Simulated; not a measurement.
# RbF3V, r2SCAN with spin-orbit coupling: a self-consistent calculation at fixed positions

Program: an electronic-structure code (development build), plane waves with its own PAW datasets. The cell is strained, with displaced atoms. It was generated, and needn't be a real material.

## Input

Lengths are in Å, energies in eV and positions fractional. Keys for the starting density, mixing and convergence are left out.

```yaml
crystal:
  lattice:
    - [4.140207, -0.146676, 0.055269]
    - [-0.146676, 4.157868, 0.020008]
    - [0.055269, 0.020008, 4.332448]
  atoms:
    - { symbol: Rb, position: [0.030631, 0.025277, 0.999171] }
    - { symbol: F, position: [0.493469, 0.49019, 0.037491] }
    - { symbol: F, position: [0.977201, 0.459266, 0.567323] }
    - { symbol: F, position: [0.56897, 0.985433, 0.464881] }
    - { symbol: V, position: [0.457711, 0.494447, 0.534313], spin: 2, spin_axis: [0.01276, 0.00462, 0.99991] }
kpoints:
  mp_grid: { grid: [4, 4, 4], shift: [0.0, 0.0, 0.0] }
magnetization:
  noncollinear: true
  spin_orbit: true
scf:
  occupations: { method: fermi_dirac }
hamiltonian:
  pseudopotentials: { kind: paw_fr }
  xc: r2scan
basis:
  ecutwfc: 500
```

## Result

- Free energy: -8625.3552 eV per cell, -1725.0710 eV per atom (its zero depends on the PAW datasets)
- Energy extrapolated to zero smearing: -8625.3552 eV per cell
- Valence electrons: 43
- k-points at the start of the run: 64
- Spin: spinor wavefunctions
- Total spin moment of the cell: about (0.0, 0.0, 3.0) μB

Electrons near each atom are the smooth valence density's integral over a sphere (radii in Å: Rb 1.40, F 0.96, V 1.40). The spheres may overlap, only waves up to 11 Å⁻¹ are summed, and the values aren't ionic charges. The spin moments are the program's own, under a smooth weight round each atom that overlaps its neighbours', so an atom can show some of a neighbour's spin and they needn't add up to the total.

| Atom | Electrons | Spin moment (x, y, z), μB |
|---|---|---|
| Rb 1 | 7.51 | 0.00, 0.00, 0.01 |
| F 2 | 6.74 | 0.00, 0.00, 0.15 |
| F 3 | 6.78 | 0.00, 0.00, 0.23 |
| F 4 | 6.75 | 0.00, 0.00, 0.17 |
| V 5 | 12.10 | 0.03, 0.01, 2.44 |

Long-wave Fourier components of the smooth valence density, as its integral over the cell times exp(-iG·r), in electrons:

| h k l | d, Å | Re | Im |
|---|---|---|---|
| 0 0 1 | 4.331 | -9.72 | 1.93 |
| 0 1 0 | 4.150 | -10.3 | -2.65 |
| 1 0 0 | 4.131 | -9.66 | -0.44 |
| 1 -1 0 | 3.037 | 7.66 | 5.13 |
| 1 0 1 | 3.030 | 7.19 | 1.10 |
| 0 1 1 | 3.013 | 7.13 | -3.84 |
| 0 1 -1 | 2.980 | 5.71 | 3.96 |
| 1 0 -1 | 2.950 | 5.78 | -4.76 |
| 1 1 0 | 2.829 | 6.64 | 1.34 |
| 1 -1 1 | 2.501 | 9.53 | -5.48 |
| 1 -1 -1 | 2.473 | 9.58 | -4.08 |
| 1 1 1 | 2.397 | 9.91 | -2.92 |
| 1 1 -1 | 2.341 | 8.13 | -1.91 |
| 0 0 2 | 2.166 | 18.8 | -6.05 |

This state isn't known to be the ground state.
